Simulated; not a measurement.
# S6CaCu, a composed functional: a self-consistent calculation at fixed positions

Program: an electronic-structure code (development build), plane waves with its own PAW datasets. The cell is a known structure type with other elements put in, at an estimated volume. It was generated, and needn't be a real material.

## Input

Lengths are in Å, energies in eV and positions fractional. Keys for the starting density, mixing and convergence are left out.

```yaml
crystal:
  lattice:
    - [0.0, 4.74206, 4.74206]
    - [4.74206, 0.0, 4.74206]
    - [4.74206, 4.74206, 0.0]
  atoms:
    - { symbol: S, position: [0.75, 0.25, 0.25] }
    - { symbol: S, position: [0.25, 0.75, 0.25] }
    - { symbol: S, position: [0.25, 0.75, 0.75] }
    - { symbol: S, position: [0.75, 0.25, 0.75] }
    - { symbol: S, position: [0.25, 0.25, 0.75] }
    - { symbol: S, position: [0.75, 0.75, 0.25] }
    - { symbol: Ca, position: [0.5, 0.5, 0.5] }
    - { symbol: Cu, position: [0.0, 0.0, 0.0] }
kpoints:
  mp_grid: { grid: [4, 4, 4], shift: [0.0, 0.0, 0.0] }
magnetization:
  spin_polarized: false
scf:
  occupations: { method: fermi_dirac }
  lower_state_search: "off"
hamiltonian:
  pseudopotentials: { kind: paw }
  xc: { exchange: r2scan, correlation: pbe }
basis:
  ecutwfc: 500
```

## Result

- Free energy: -13880.1700 eV per cell, -1735.0213 eV per atom (its zero depends on the PAW datasets)
- Energy extrapolated to zero smearing: -13880.0069 eV per cell
- Valence electrons: 65
- k-points at the start of the run: 8
- Spin: not polarised

Electrons near each atom are the smooth valence density's integral over a sphere (radii in Å: S 1.32, Ca 1.40, Cu 1.40). The spheres may overlap, only waves up to 11 Å⁻¹ are summed, and the values aren't ionic charges.

| Atom | Electrons |
|---|---|
| S 1 | 5.05 |
| S 2 | 5.05 |
| S 3 | 5.05 |
| S 4 | 5.05 |
| S 5 | 5.05 |
| S 6 | 5.05 |
| Ca 7 | 9.32 |
| Cu 8 | 18.70 |

Long-wave Fourier components of the smooth valence density, as its integral over the cell times exp(-iG·r), in electrons:

| h k l | d, Å | Re | Im |
|---|---|---|---|
| 0 0 1 | 5.476 | 9.08 | 0.00 |
| 0 1 0 | 5.476 | 9.08 | 0.00 |
| 1 0 0 | 5.476 | 9.08 | 0.00 |
| 1 1 1 | 5.476 | 9.08 | 0.00 |
| 0 1 1 | 4.742 | 32.7 | 0.00 |
| 1 0 1 | 4.742 | 32.7 | 0.00 |
| 1 1 0 | 4.742 | 32.7 | 0.00 |
| 0 1 -1 | 3.353 | 15.3 | 0.00 |
| 1 0 -1 | 3.353 | 15.3 | 0.00 |
| 1 1 2 | 3.353 | 15.3 | 0.00 |
| 1 -1 0 | 3.353 | 15.3 | 0.00 |
| 1 2 1 | 3.353 | 15.3 | 0.00 |
| 2 1 1 | 3.353 | 15.3 | 0.00 |
| 0 1 2 | 2.860 | 8.75 | 0.00 |

This state isn't known to be the ground state.
